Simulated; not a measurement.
# BPrPd3, r2SCAN +U: a self-consistent calculation at fixed positions

Program: an electronic-structure code (development build), plane waves with its own PAW datasets. The cell is a slab in vacuum. It was generated, and needn't be a real material.

## Input

Lengths are in Å, energies in eV and positions fractional. Keys for the starting density, mixing and convergence are left out.

```yaml
crystal:
  lattice:
    - [4.14155, 0.0, 0.0]
    - [-0.196101, 4.30606, 0.0]
    - [0.0, 0.0, 11.932288]
  atoms:
    - { symbol: B, position: [0.514694, 0.484612, 0.087135] }
    - { symbol: Pr, position: [0.977465, 0.984684, 0.27333], spin: 2.0 }
    - { symbol: Pd, position: [0.008434, 0.495598, 0.084667], spin: -1.0 }
    - { symbol: Pd, position: [0.516461, 0.984371, 0.091411], spin: 1.0 }
    - { symbol: Pd, position: [0.50582, 0.470432, 0.265124], spin: -1.0 }
kpoints:
  mp_grid: { grid: [4, 4, 1], shift: [0.0, 0.0, 0.0] }
magnetization:
  spin_polarized: true
scf:
  occupations: { method: fermi_dirac }
hamiltonian:
  pseudopotentials: { kind: paw }
  xc: r2scan
  hubbard:
    projectors: all-electron-ortho-atomic
    sites:
      - { species: Pd, l: d, u_eff: 3.44 }
      - { species: Pr, l: f, u_eff: 6.56 }
basis:
  ecutwfc: 500
```

## Result

- Free energy: -28059.0505 eV per cell, -5611.8101 eV per atom (its zero depends on the PAW datasets)
- Energy extrapolated to zero smearing: -28059.0225 eV per cell
- Valence electrons: 70
- k-points at the start of the run: 10
- Spin: collinear
- Total spin moment of the cell: about 2.1 μB

Electrons near each atom are the smooth valence density's integral over a sphere (radii in Å: B 1.15, Pr 1.40, Pd 1.40). The spheres may overlap, only waves up to 11 Å⁻¹ are summed, and the values aren't ionic charges. The spin moments are the program's own, from other spheres that don't overlap.

| Atom | Electrons | Spin moment, μB |
|---|---|---|
| B 1 | 2.95 | -0.01 |
| Pr 2 | 10.30 | 2.01 |
| Pd 3 | 17.52 | -0.01 |
| Pd 4 | 17.46 | -0.01 |
| Pd 5 | 17.53 | -0.02 |

Long-wave Fourier components of the smooth valence density, as its integral over the cell times exp(-iG·r), in electrons:

| h k l | d, Å | Re | Im |
|---|---|---|---|
| 0 0 1 | 11.932 | 28.8 | -49.2 |
| 0 0 2 | 5.966 | -10.0 | -24.8 |
| 0 1 0 | 4.306 | -8.30 | -1.09 |
| 1 0 0 | 4.137 | -8.40 | 2.54 |
| 0 1 1 | 4.050 | -2.99 | 7.58 |
| 0 1 -1 | 4.050 | -0.16 | -5.92 |
| 0 0 3 | 3.977 | 4.52 | -9.11 |
| 1 0 1 | 3.909 | 1.27 | 8.46 |
| 1 0 -1 | 3.909 | -2.84 | -7.40 |
| 0 1 2 | 3.492 | 5.44 | 2.34 |
| 0 1 -2 | 3.492 | 3.43 | 1.71 |
| 1 0 2 | 3.400 | 7.08 | 0.03 |
| 1 0 -2 | 3.400 | 6.29 | -2.18 |
| 1 -1 0 | 3.054 | -4.92 | 0.71 |

This state isn't known to be the ground state. An open f shell has many self-consistent states, and a run often ends in a higher one.
